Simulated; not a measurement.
# Te, a composed functional: a self-consistent calculation at fixed positions

Program: an electronic-structure code (development build), plane waves with its own PAW datasets. The system is an isolated atom, molecule or cluster in a periodic box.

## Input

Lengths are in Å, energies in eV and positions fractional. Keys for the starting density, mixing and convergence are left out.

```yaml
crystal:
  lattice:
    - [10.552516, 0.0, 0.0]
    - [0.0, 11.014609, 0.0]
    - [0.0, 0.0, 10.371468]
  atoms:
    - { symbol: Te, position: [0.011398, 0.349272, 0.996647] }
kpoints:
  mp_grid: { grid: [1, 1, 1], shift: [0.0, 0.0, 0.0] }
magnetization:
  spin_polarized: false
scf:
  occupations: { method: fermi_dirac }
  lower_state_search: "off"
hamiltonian:
  pseudopotentials: { kind: paw }
  xc: { exchange: { rpbe: 0.47, rpw86: 0.53 }, correlation: pbe }
basis:
  ecutwfc: 420
```

## Result

- Free energy: -7008.9851 eV per cell, -7008.9851 eV per atom (its zero depends on the PAW datasets)
- Energy extrapolated to zero smearing: -7008.7941 eV per cell
- Valence electrons: 16
- k-points at the start of the run: 1
- Spin: not polarised

Electrons near each atom are the smooth valence density's integral over a sphere (radii in Å: Te 1.40). The spheres may overlap, only waves up to 11 Å⁻¹ are summed, and the values aren't ionic charges.

| Atom | Electrons |
|---|---|
| Te 1 | 13.80 |

Long-wave Fourier components of the smooth valence density, as its integral over the cell times exp(-iG·r), in electrons:

| h k l | d, Å | Re | Im |
|---|---|---|---|
| 0 1 0 | 11.015 | -8.89 | -12.3 |
| 1 0 0 | 10.553 | 15.1 | -1.08 |
| 0 0 1 | 10.371 | 15.1 | 0.32 |
| 1 1 0 | 7.620 | -9.25 | -11.1 |
| 1 -1 0 | 7.620 | -7.57 | 12.3 |
| 0 1 1 | 7.551 | -8.17 | -11.9 |
| 0 1 -1 | 7.551 | -8.66 | -11.5 |
| 1 0 1 | 7.397 | 14.3 | -0.72 |
| 1 0 -1 | 7.397 | 14.3 | -1.33 |
| 1 1 1 | 6.141 | -8.56 | -10.7 |
| 1 1 -1 | 6.141 | -9.00 | -10.3 |
| 1 -1 1 | 6.141 | -7.43 | 11.5 |
| 1 -1 -1 | 6.141 | -6.94 | 11.8 |
| 0 2 0 | 5.507 | -4.21 | 12.6 |

This state isn't known to be the ground state.
